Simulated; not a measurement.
# Th2Br8, a composed functional: a self-consistent calculation at fixed positions

Program: an electronic-structure code (development build), plane waves with its own PAW datasets. The cell is disordered. It was generated, and needn't be a real material.

## Input

Lengths are in Å, energies in eV and positions fractional. Keys for the starting density, mixing and convergence are left out.

```yaml
crystal:
  lattice:
    - [7.61689, 0.452457, -0.528687]
    - [-0.817977, 6.160909, 1.731121]
    - [0.558607, -4.465631, 5.560911]
  atoms:
    - { symbol: Th, position: [0.899565, 0.495417, 0.845487] }
    - { symbol: Th, position: [0.415546, 0.72233, 0.921661] }
    - { symbol: Br, position: [0.791817, 0.555954, 0.373416] }
    - { symbol: Br, position: [0.08674, 0.982489, 0.778678] }
    - { symbol: Br, position: [0.550413, 0.182242, 0.377506] }
    - { symbol: Br, position: [0.806542, 0.087635, 0.063375] }
    - { symbol: Br, position: [0.184685, 0.177888, 0.48701] }
    - { symbol: Br, position: [0.455203, 0.742873, 0.414983] }
    - { symbol: Br, position: [0.500679, 0.164925, 0.773321] }
    - { symbol: Br, position: [0.139814, 0.435119, 0.237841] }
kpoints:
  mp_grid: { grid: [3, 3, 3], shift: [0.5, 0.5, 0.0] }
magnetization:
  spin_polarized: false
scf:
  occupations: { method: fermi_dirac }
  lower_state_search: "off"
hamiltonian:
  pseudopotentials: { kind: paw }
  xc: { exchange: r2scan, correlation: pbe }
basis:
  ecutwfc: 500
```

## Result

- Free energy: -48825.9308 eV per cell, -4882.5931 eV per atom (its zero depends on the PAW datasets)
- Energy extrapolated to zero smearing: -48825.7929 eV per cell
- Valence electrons: 80
- k-points at the start of the run: 14
- Spin: not polarised

Electrons near each atom are the smooth valence density's integral over a sphere (radii in Å: Th 1.40, Br 1.40). The spheres may overlap, only waves up to 11 Å⁻¹ are summed, and the values aren't ionic charges.

| Atom | Electrons |
|---|---|
| Th 1 | 8.23 |
| Th 2 | 8.23 |
| Br 3 | 6.03 |
| Br 4 | 6.05 |
| Br 5 | 6.07 |
| Br 6 | 6.05 |
| Br 7 | 6.05 |
| Br 8 | 6.06 |
| Br 9 | 6.10 |
| Br 10 | 6.00 |

Long-wave Fourier components of the smooth valence density, as its integral over the cell times exp(-iG·r), in electrons:

| h k l | d, Å | Re | Im |
|---|---|---|---|
| 1 0 0 | 7.608 | -3.00 | -0.86 |
| 0 0 1 | 6.556 | 1.27 | 3.08 |
| 0 1 0 | 5.889 | -2.35 | -4.08 |
| 0 1 -1 | 5.646 | 1.83 | -0.31 |
| 1 0 -1 | 5.101 | 2.17 | 2.19 |
| 1 -1 0 | 4.905 | -8.29 | 0.94 |
| 1 0 1 | 4.842 | 6.53 | 5.97 |
| 1 -1 1 | 4.652 | 2.56 | 8.69 |
| 1 1 0 | 4.443 | -4.34 | -8.71 |
| 1 1 -1 | 4.424 | 3.53 | -0.79 |
| 2 0 0 | 3.804 | 6.78 | 3.29 |
| 0 1 1 | 3.705 | -1.97 | 8.46 |
| 0 1 -2 | 3.526 | 8.82 | 11.0 |
| 1 -1 -1 | 3.462 | -13.2 | 6.80 |

This state isn't known to be the ground state.
